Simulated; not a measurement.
# Ag2S8Rb4Nb2, PBE: a self-consistent calculation at fixed positions

Program: an electronic-structure code (development build), plane waves with its own PAW datasets. The cell is a slab in vacuum. It was generated, and needn't be a real material.

## Input

Lengths are in Å, energies in eV and positions fractional. Keys for the starting density, mixing and convergence are left out.

```yaml
crystal:
  lattice:
    - [7.595186, 0.0, 0.0]
    - [-3.473105, -14.696149, 0.0]
    - [0.0, 0.0, 21.27738122]
  atoms:
    - { symbol: Ag, position: [0.855319, 0.656025, 0.49557565], spin: 0.0 }
    - { symbol: Ag, position: [0.377742, 0.094853, 0.54461209], spin: 0.0 }
    - { symbol: S, position: [0.267053, 0.956679, 0.59739281], spin: 0.0 }
    - { symbol: S, position: [0.484637, 0.101113, 0.4385636], spin: 0.0 }
    - { symbol: S, position: [0.446894, 0.338544, 0.41223036], spin: 0.0 }
    - { symbol: S, position: [0.222798, 0.216355, 0.54032303], spin: 0.0 }
    - { symbol: S, position: [0.997488, 0.803875, 0.44303425], spin: 0.0 }
    - { symbol: S, position: [0.567399, 0.860272, 0.39948525], spin: 0.0 }
    - { symbol: S, position: [0.602103, 0.62158, 0.42136949], spin: 0.0 }
    - { symbol: S, position: [0.062316, 0.543729, 0.49529003], spin: 0.0 }
    - { symbol: Rb, position: [0.843188, 0.988657, 0.50685119], spin: 0.0 }
    - { symbol: Rb, position: [0.829298, 0.292249, 0.49092822], spin: 0.0 }
    - { symbol: Rb, position: [0.393633, 0.749205, 0.5363226], spin: 0.0 }
    - { symbol: Rb, position: [0.385003, 0.451039, 0.55679919], spin: 0.0 }
    - { symbol: Nb, position: [0.934474, 0.54904, 0.60051475], spin: 1.0 }
    - { symbol: Nb, position: [0.2743, 0.199571, 0.44554707], spin: 1.0 }
kpoints:
  mp_grid: { grid: [3, 2, 1], shift: [0.5, 0.5, 0.0] }
magnetization:
  spin_polarized: true
scf:
  occupations: { method: gaussian, width: 0.0951 }
hamiltonian:
  pseudopotentials: { kind: paw }
  xc: pbe
efield:
  axis: 3
  dipole_correction: true
  amplitude: 0.15
basis:
  ecutwfc: 420
```

## Result

- Free energy: -44567.7139 eV per cell, -2785.4821 eV per atom (its zero depends on the PAW datasets)
- Energy extrapolated to zero smearing: -44567.6813 eV per cell
- Valence electrons: 148
- k-points at the start of the run: 3
- Spin: collinear
- Total spin moment of the cell: about 0.0 μB

Electrons near each atom are the smooth valence density's integral over a sphere (radii in Å: Ag 1.40, S 1.32, Rb 1.40, Nb 1.40). The spheres may overlap, only waves up to 11 Å⁻¹ are summed, and the values aren't ionic charges. The spin moments are the program's own, from other spheres that don't overlap.

| Atom | Electrons | Spin moment, μB |
|---|---|---|
| Ag 1 | 18.03 | -0.11 |
| Ag 2 | 18.23 | -0.07 |
| S 3 | 5.09 | -0.42 |
| S 4 | 5.28 | -0.05 |
| S 5 | 5.24 | -0.03 |
| S 6 | 5.65 | -0.02 |
| S 7 | 4.95 | -0.70 |
| S 8 | 4.84 | -1.29 |
| S 9 | 4.96 | -0.56 |
| S 10 | 5.20 | -0.15 |
| Rb 11 | 7.43 | 0.00 |
| Rb 12 | 7.43 | 0.01 |
| Rb 13 | 7.43 | 0.00 |
| Rb 14 | 7.43 | 0.01 |
| Nb 15 | 11.13 | 1.78 |
| Nb 16 | 11.62 | 0.25 |

Long-wave Fourier components of the smooth valence density, as its integral over the cell times exp(-iG·r), in electrons:

| h k l | d, Å | Re | Im |
|---|---|---|---|
| 0 0 1 | 21.277 | -136 | 3.45 |
| 0 1 0 | 14.696 | -0.39 | -1.43 |
| 0 1 1 | 12.092 | -1.24 | -1.17 |
| 0 1 -1 | 12.092 | 0.86 | 5.00 |
| 0 0 2 | 10.639 | 105 | -5.94 |
| 0 1 2 | 8.618 | 3.00 | 1.40 |
| 0 1 -2 | 8.618 | 0.03 | -6.89 |
| 1 0 0 | 7.392 | -6.07 | -11.4 |
| 0 2 0 | 7.348 | -1.74 | -35.7 |
| 1 -1 0 | 7.313 | 6.84 | -40.8 |
| 0 0 3 | 7.093 | -66.3 | 7.07 |
| 1 0 1 | 6.982 | 10.9 | 17.0 |
| 1 0 -1 | 6.982 | -1.90 | 2.86 |
| 0 2 1 | 6.946 | 8.93 | 50.2 |

This state isn't known to be the ground state.
